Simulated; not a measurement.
# In4As4Ca2, PBE: a self-consistent calculation at fixed positions

Program: an electronic-structure code (development build), plane waves with its own PAW datasets. The cell is strained, with displaced atoms. It was generated, and needn't be a real material.

## Input

Lengths are in Å, energies in eV and positions fractional. Keys for the starting density, mixing and convergence are left out.

```yaml
crystal:
  lattice:
    - [4.023416, 0.058534, -0.033194]
    - [-1.961016, 3.466563, 0.120112]
    - [-0.141844, 0.510769, 18.230557]
  atoms:
    - { symbol: In, position: [0.358151, 0.6002, 0.181526] }
    - { symbol: In, position: [0.710376, 0.344317, 0.656278] }
    - { symbol: In, position: [0.361972, 0.684542, 0.322108] }
    - { symbol: In, position: [0.702957, 0.337486, 0.826474] }
    - { symbol: As, position: [0.364425, 0.681448, 0.601316] }
    - { symbol: As, position: [0.710473, 0.33605, 0.102774] }
    - { symbol: As, position: [0.320493, 0.655893, 0.903006] }
    - { symbol: As, position: [0.665916, 0.333232, 0.394549] }
    - { symbol: Ca, position: [0.010499, 0.982543, 0.988624] }
    - { symbol: Ca, position: [0.038636, 0.02781, 0.499369] }
kpoints:
  mp_grid: { grid: [5, 5, 1], shift: [0.0, 0.5, 0.0] }
magnetization:
  spin_polarized: false
scf:
  occupations: { method: fermi_dirac }
  lower_state_search: "off"
hamiltonian:
  pseudopotentials: { kind: paw }
  xc: pbe
basis:
  ecutwfc: 420
```

## Result

- Free energy: -45454.1368 eV per cell, -4545.4137 eV per atom (its zero depends on the PAW datasets)
- Energy extrapolated to zero smearing: -45454.1222 eV per cell
- Valence electrons: 132
- k-points at the start of the run: 13
- Spin: not polarised

Electrons near each atom are the smooth valence density's integral over a sphere (radii in Å: In 1.40, As 1.40, Ca 1.40). The spheres may overlap, only waves up to 11 Å⁻¹ are summed, and the values aren't ionic charges.

| Atom | Electrons |
|---|---|
| In 1 | 11.51 |
| In 2 | 11.61 |
| In 3 | 11.57 |
| In 4 | 11.43 |
| As 5 | 14.36 |
| As 6 | 14.10 |
| As 7 | 14.26 |
| As 8 | 14.20 |
| Ca 9 | 8.53 |
| Ca 10 | 8.48 |

Long-wave Fourier components of the smooth valence density, as its integral over the cell times exp(-iG·r), in electrons:

| h k l | d, Å | Re | Im |
|---|---|---|---|
| 0 0 1 | 18.205 | -1.06 | -1.25 |
| 0 0 2 | 9.103 | 7.86 | 0.36 |
| 0 0 3 | 6.069 | 1.51 | 8.49 |
| 0 0 4 | 4.551 | -41.1 | 0.49 |
| 0 0 5 | 3.641 | 4.20 | 1.09 |
| 1 0 0 | 3.530 | -23.7 | 3.29 |
| 0 1 0 | 3.490 | -29.2 | -1.68 |
| 1 0 1 | 3.475 | 1.80 | 4.16 |
| 0 1 1 | 3.465 | -1.36 | 2.86 |
| 1 0 -1 | 3.457 | 7.38 | -4.38 |
| 1 -1 0 | 3.441 | -25.6 | 4.03 |
| 1 -1 -1 | 3.408 | -3.94 | 5.16 |
| 0 1 -1 | 3.392 | -3.08 | -1.84 |
| 1 -1 1 | 3.354 | 2.65 | -2.99 |

This state isn't known to be the ground state.
